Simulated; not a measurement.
# PdAg4, RPBE: a self-consistent calculation at fixed positions

Program: an electronic-structure code (development build), plane waves with its own PAW datasets. The cell is a known structure type with other elements put in, then strained and with its atoms displaced. It was generated, and needn't be a real material.

## Input

Lengths are in Å, energies in eV and positions fractional. Keys for the starting density, mixing and convergence are left out.

```yaml
crystal:
  lattice:
    - [-0.011605, 3.346966, 0.01633]
    - [4.96164, -0.017574, -0.00358]
    - [2.478907, 1.63783, -5.469924]
  atoms:
    - { symbol: Pd, position: [0.983238, 0.051497, 0.001497] }
    - { symbol: Ag, position: [0.332765, 0.856176, 0.298137] }
    - { symbol: Ag, position: [0.617618, 0.105372, 0.721411] }
    - { symbol: Ag, position: [0.342363, 0.368495, 0.280082] }
    - { symbol: Ag, position: [0.683153, 0.660261, 0.691971] }
kpoints:
  mp_grid: { grid: [6, 4, 4], shift: [0.5, 0.0, 0.5] }
magnetization:
  spin_polarized: false
scf:
  occupations: { method: fermi_dirac }
  lower_state_search: "off"
hamiltonian:
  pseudopotentials: { kind: paw }
  xc: rpbe
basis:
  ecutwfc: 420
```

## Result

- Free energy: -37369.5793 eV per cell, -7473.9159 eV per atom (its zero depends on the PAW datasets)
- Energy extrapolated to zero smearing: -37369.5478 eV per cell
- Valence electrons: 94
- k-points at the start of the run: 48
- Spin: not polarised

Electrons near each atom are the smooth valence density's integral over a sphere (radii in Å: Pd 1.40, Ag 1.40). The spheres may overlap, only waves up to 11 Å⁻¹ are summed, and the values aren't ionic charges.

| Atom | Electrons |
|---|---|
| Pd 1 | 17.80 |
| Ag 2 | 18.58 |
| Ag 3 | 18.62 |
| Ag 4 | 18.08 |
| Ag 5 | 18.19 |

Long-wave Fourier components of the smooth valence density, as its integral over the cell times exp(-iG·r), in electrons:

| h k l | d, Å | Re | Im |
|---|---|---|---|
| 0 0 1 | 5.476 | -1.27 | -0.47 |
| 0 1 1 | 4.522 | 11.3 | -3.80 |
| 0 1 0 | 4.517 | 17.0 | -0.28 |
| 1 0 0 | 3.209 | -16.7 | -0.26 |
| 1 0 1 | 3.192 | -22.5 | -0.48 |
| 0 1 2 | 2.942 | 10.3 | -1.81 |
| 0 1 -1 | 2.939 | 12.8 | -11.5 |
| 1 -1 0 | 2.784 | 9.88 | 3.97 |
| 1 1 1 | 2.766 | 11.1 | -9.41 |
| 0 0 2 | 2.738 | -29.5 | -1.14 |
| 1 -1 -1 | 2.490 | 7.32 | 5.58 |
| 0 2 1 | 2.481 | 49.6 | -4.23 |
| 1 0 -1 | 2.479 | 49.4 | 1.81 |
| 1 1 0 | 2.476 | 3.13 | 0.01 |

This state isn't known to be the ground state.
